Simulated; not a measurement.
# Sn2Zn2P4, PBE: a self-consistent calculation at fixed positions

Program: an electronic-structure code (development build), plane waves with its own PAW datasets. The cell is a known structure type with other elements put in, then strained and with its atoms displaced. It was generated, and needn't be a real material.

## Input

Lengths are in Å, energies in eV and positions fractional. Keys for the starting density, mixing and convergence are left out.

```yaml
crystal:
  lattice:
    - [0.017435, 5.754262, -0.021291]
    - [5.771546, 0.017435, 0.03723]
    - [2.857806, 2.906828, -5.646389]
  atoms:
    - { symbol: Sn, position: [0.509367, 0.512947, 0.024515] }
    - { symbol: Sn, position: [0.243525, 0.767835, 0.500577] }
    - { symbol: Zn, position: [0.028451, 0.005969, 0.968812] }
    - { symbol: Zn, position: [0.748302, 0.232394, 0.504443] }
    - { symbol: P, position: [0.392436, 0.369113, 0.775869] }
    - { symbol: P, position: [0.625176, 0.149556, 0.228596] }
    - { symbol: P, position: [0.885112, 0.866701, 0.752997] }
    - { symbol: P, position: [0.154996, 0.654543, 0.231169] }
kpoints:
  mp_grid: { grid: [4, 4, 3], shift: [0.0, 0.0, 0.0] }
magnetization:
  spin_polarized: false
scf:
  occupations: { method: tetrahedron }
  lower_state_search: "off"
hamiltonian:
  pseudopotentials: { kind: paw }
  xc: pbe
basis:
  ecutwfc: 420
```

## Result

- Free energy: -21709.2672 eV per cell, -2713.6584 eV per atom (its zero depends on the PAW datasets)
- Valence electrons: 72
- k-points at the start of the run: 26
- Spin: not polarised

Electrons near each atom are the smooth valence density's integral over a sphere (radii in Å: Sn 1.40, Zn 1.40, P 1.39). The spheres may overlap, only waves up to 11 Å⁻¹ are summed, and the values aren't ionic charges.

| Atom | Electrons |
|---|---|
| Sn 1 | 12.65 |
| Sn 2 | 12.41 |
| Zn 3 | 11.27 |
| Zn 4 | 11.12 |
| P 5 | 4.45 |
| P 6 | 4.67 |
| P 7 | 4.76 |
| P 8 | 4.67 |

Long-wave Fourier components of the smooth valence density, as its integral over the cell times exp(-iG·r), in electrons:

| h k l | d, Å | Re | Im |
|---|---|---|---|
| 0 0 1 | 5.654 | 1.30 | 0.63 |
| 0 1 0 | 5.168 | 1.64 | 1.39 |
| 1 0 1 | 5.144 | -2.23 | 3.44 |
| 0 1 1 | 5.114 | -3.05 | 2.96 |
| 1 0 0 | 5.113 | -1.23 | -2.28 |
| 1 1 1 | 4.087 | -0.38 | -3.28 |
| 1 -1 0 | 4.062 | 0.01 | -2.88 |
| 1 -1 1 | 3.322 | 35.1 | 8.19 |
| 1 1 0 | 3.318 | 36.3 | 5.99 |
| 1 1 2 | 3.306 | 33.2 | -11.0 |
| 1 -1 -1 | 3.277 | 33.9 | -9.33 |
| 0 1 -1 | 3.175 | -2.24 | -2.66 |
| 1 0 2 | 3.164 | 1.80 | 4.84 |
| 1 0 -1 | 3.142 | -0.26 | -4.68 |

This state isn't known to be the ground state.
